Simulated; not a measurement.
# Ag3Ni3Ge3, r2SCAN: a self-consistent calculation at fixed positions

Program: an electronic-structure code (development build), plane waves with its own PAW datasets. The cell is a known structure type with other elements put in, at an estimated volume. It was generated, and needn't be a real material.

## Input

Lengths are in Å, energies in eV and positions fractional. Keys for the starting density, mixing and convergence are left out.

```yaml
crystal:
  lattice:
    - [3.282256, 5.68503, 0.0]
    - [-3.282256, 5.68503, 0.0]
    - [0.0, 0.0, 3.880942]
  atoms:
    - { symbol: Ag, position: [0.3333, 0.3334, 0.5] }
    - { symbol: Ag, position: [0.6667, 0.6666, 0.5] }
    - { symbol: Ag, position: [0.0, 0.0, 0.0] }
    - { symbol: Ni, position: [0.5845, 0.4155, 0.0] }
    - { symbol: Ni, position: [0.4155, 0.0, 0.0] }
    - { symbol: Ni, position: [0.0, 0.5845, 0.0] }
    - { symbol: Ge, position: [0.2471, 0.7529, 0.5] }
    - { symbol: Ge, position: [0.7529, 0.0, 0.5] }
    - { symbol: Ge, position: [0.0, 0.2471, 0.5] }
kpoints:
  mp_grid: { grid: [3, 3, 5], shift: [0.0, 0.0, 0.0] }
magnetization:
  spin_polarized: false
scf:
  occupations: { method: gaussian, width: 0.0738 }
  lower_state_search: "off"
hamiltonian:
  pseudopotentials: { kind: paw }
  xc: r2scan
basis:
  ecutwfc: 500
```

## Result

- Free energy: -53251.0808 eV per cell, -5916.7868 eV per atom (its zero depends on the PAW datasets)
- Energy extrapolated to zero smearing: -53251.0685 eV per cell
- Valence electrons: 153
- k-points at the start of the run: 12
- Spin: not polarised

Electrons near each atom are the smooth valence density's integral over a sphere (radii in Å: Ag 1.40, Ni 1.38, Ge 1.40). The spheres may overlap, only waves up to 11 Å⁻¹ are summed, and the values aren't ionic charges.

| Atom | Electrons |
|---|---|
| Ag 1 | 18.27 |
| Ag 2 | 18.27 |
| Ag 3 | 18.63 |
| Ni 4 | 17.23 |
| Ni 5 | 17.23 |
| Ni 6 | 17.23 |
| Ge 7 | 13.06 |
| Ge 8 | 13.06 |
| Ge 9 | 13.06 |

Long-wave Fourier components of the smooth valence density, as its integral over the cell times exp(-iG·r), in electrons:

| h k l | d, Å | Re | Im |
|---|---|---|---|
| 0 1 0 | 5.685 | 0.77 | 0.00 |
| 1 0 0 | 5.685 | 0.79 | 0.00 |
| 1 1 0 | 5.685 | 0.79 | 0.00 |
| 0 0 1 | 3.881 | -2.16 | 0.00 |
| 1 2 0 | 3.282 | 12.9 | -6.89 |
| 1 -1 0 | 3.282 | 12.9 | -6.89 |
| 2 1 0 | 3.282 | 12.9 | 6.89 |
| 0 1 1 | 3.205 | 5.84 | 0.00 |
| 0 1 -1 | 3.205 | 5.84 | 0.00 |
| 1 0 1 | 3.205 | 5.83 | 0.00 |
| 1 0 -1 | 3.205 | 5.83 | 0.00 |
| 1 1 1 | 3.205 | 5.83 | 0.00 |
| 1 1 -1 | 3.205 | 5.83 | 0.00 |
| 0 2 0 | 2.842 | 16.8 | 0.00 |

This state isn't known to be the ground state.
